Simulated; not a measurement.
# Ni2F4, a composed functional: a self-consistent calculation at fixed positions

Program: an electronic-structure code (development build), plane waves with its own PAW datasets. The cell is a known structure type with other elements put in, at an estimated volume. It was generated, and needn't be a real material.

## Input

Lengths are in Å, energies in eV and positions fractional. Keys for the starting density, mixing and convergence are left out.

```yaml
crystal:
  lattice:
    - [4.819983, 0.0, 0.0]
    - [0.0, 4.819983, 0.0]
    - [0.0, 0.0, 3.29119508]
  atoms:
    - { symbol: Ni, position: [0.0, 0.0, 0.0], spin: 2.0 }
    - { symbol: Ni, position: [0.5, 0.5, 0.5], spin: -2.0 }
    - { symbol: F, position: [0.302, 0.302, 0.0], spin: 0.0 }
    - { symbol: F, position: [0.198, 0.802, 0.5], spin: 0.0 }
    - { symbol: F, position: [0.698, 0.698, 0.0], spin: 0.0 }
    - { symbol: F, position: [0.802, 0.198, 0.5], spin: 0.0 }
kpoints:
  mp_grid: { grid: [2, 2, 3], shift: [0, 0, 0] }
magnetization:
  spin_polarized: true
scf:
  occupations: { method: cold, width: 0.1444 }
hamiltonian:
  pseudopotentials: { kind: paw }
  xc:
    exchange: pbe
    correlation: pbe
    exx: { coeff: 0.137, omega: 0.277 }
basis:
  ecutwfc: 420
```

## Result

The hybrid ran on the mesh above. Its free energy and density were then corrected to a 4×4×6 mesh, by adding the change that a PBE run showed between the two meshes.

- Free energy: -14911.0509 eV per cell, -2485.1751 eV per atom (its zero depends on the PAW datasets)
- Valence electrons: 64
- k-points at the start of the run: 6
- Spin: collinear
- Total spin moment of the cell: about 0.0 μB

Electrons near each atom are the smooth valence density's integral over a sphere (radii in Å: Ni 1.38, F 0.96). The spheres may overlap, only waves up to 11 Å⁻¹ are summed, and the values aren't ionic charges. The spin moments are the program's own, from other spheres that don't overlap.

| Atom | Electrons | Spin moment, μB |
|---|---|---|
| Ni 1 | 17.10 | 1.74 |
| Ni 2 | 17.10 | -1.74 |
| F 3 | 6.72 | -0.03 |
| F 4 | 6.72 | 0.03 |
| F 5 | 6.72 | -0.03 |
| F 6 | 6.72 | 0.03 |

Long-wave Fourier components of the smooth valence density, as its integral over the cell times exp(-iG·r), in electrons:

| h k l | d, Å | Re | Im |
|---|---|---|---|
| 1 1 0 | 3.408 | 30.5 | 0.00 |
| 1 -1 0 | 3.408 | 30.5 | 0.00 |
| 0 1 1 | 2.718 | 18.9 | 0.00 |
| 0 1 -1 | 2.718 | 18.9 | 0.00 |
| 1 0 1 | 2.718 | 18.9 | 0.00 |
| 1 0 -1 | 2.718 | 18.9 | 0.00 |
| 0 2 0 | 2.410 | 8.87 | 0.00 |
| 2 0 0 | 2.410 | 8.87 | 0.00 |
| 1 1 1 | 2.368 | -16.8 | 0.00 |
| 1 1 -1 | 2.368 | -16.8 | 0.00 |
| 1 -1 1 | 2.368 | 16.8 | 0.00 |
| 1 -1 -1 | 2.368 | 16.8 | 0.00 |
| 1 2 0 | 2.156 | 9.91 | 0.00 |
| 1 -2 0 | 2.156 | -9.91 | 0.00 |

This state isn't known to be the ground state.
